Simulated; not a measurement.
# Eu2Os3B5, PBE: a self-consistent calculation at fixed positions

Program: an electronic-structure code (development build), plane waves with its own PAW datasets. The cell is strained, with displaced atoms. It was generated, and needn't be a real material.

## Input

Lengths are in Å, energies in eV and positions fractional. Keys for the starting density, mixing and convergence are left out.

```yaml
crystal:
  lattice:
    - [-0.025132, 4.046774, 0.060256]
    - [0.723786, -1.948755, 5.375876]
    - [6.792307, -2.064317, 0.031952]
  atoms:
    - { symbol: Eu, position: [0.05782, 0.4458, 0.232331] }
    - { symbol: Eu, position: [0.396923, 0.563094, 0.771914] }
    - { symbol: Os, position: [0.866012, 0.869302, 0.404642] }
    - { symbol: Os, position: [0.610694, 0.139994, 0.593869] }
    - { symbol: B, position: [0.469331, 0.067638, 0.884624] }
    - { symbol: B, position: [0.53489, 0.949218, 0.116462] }
    - { symbol: Os, position: [0.004042, 0.005144, 0.008681] }
    - { symbol: B, position: [0.750524, 0.497845, 0.503127] }
    - { symbol: B, position: [0.374891, 0.976881, 0.320393] }
    - { symbol: B, position: [0.068048, 0.017571, 0.690842] }
kpoints:
  mp_grid: { grid: [5, 4, 3], shift: [0.0, 0.5, 0.5] }
magnetization:
  spin_polarized: false
scf:
  occupations: { method: fermi_dirac }
  lower_state_search: "off"
hamiltonian:
  pseudopotentials: { kind: paw }
  xc: pbe
basis:
  ecutwfc: 420
```

## Result

- Free energy: -52456.9740 eV per cell, -5245.6974 eV per atom (its zero depends on the PAW datasets)
- Energy extrapolated to zero smearing: -52456.1132 eV per cell
- Valence electrons: 97
- k-points at the start of the run: 30
- Spin: not polarised

Electrons near each atom are the smooth valence density's integral over a sphere (radii in Å: Eu 1.40, Os 1.40, B 1.15). The spheres may overlap, only waves up to 11 Å⁻¹ are summed, and the values aren't ionic charges.

| Atom | Electrons |
|---|---|
| Eu 1 | 14.74 |
| Eu 2 | 14.74 |
| Os 3 | 15.25 |
| Os 4 | 15.26 |
| B 5 | 3.37 |
| B 6 | 3.46 |
| Os 7 | 15.13 |
| B 8 | 3.16 |
| B 9 | 3.19 |
| B 10 | 3.14 |

Long-wave Fourier components of the smooth valence density, as its integral over the cell times exp(-iG·r), in electrons:

| h k l | d, Å | Re | Im |
|---|---|---|---|
| 0 0 1 | 6.713 | -6.52 | -0.83 |
| 0 1 0 | 5.397 | 11.8 | -0.41 |
| 0 1 1 | 4.527 | 2.29 | -0.72 |
| 0 1 -1 | 3.946 | -3.03 | 0.81 |
| 1 0 0 | 3.713 | 8.26 | 3.87 |
| 1 -1 -1 | 3.674 | 8.68 | 1.61 |
| 1 0 -1 | 3.646 | 5.62 | 10.9 |
| 1 -1 0 | 3.555 | 5.26 | 11.6 |
| 0 0 2 | 3.357 | -3.10 | -0.39 |
| 0 1 2 | 3.048 | 14.5 | -1.95 |
| 1 -1 -2 | 2.970 | 11.5 | -31.9 |
| 1 0 1 | 2.958 | 10.5 | -34.5 |
| 1 0 -2 | 2.860 | 5.45 | 10.0 |
| 1 -1 1 | 2.789 | 6.31 | 8.11 |

This state isn't known to be the ground state.
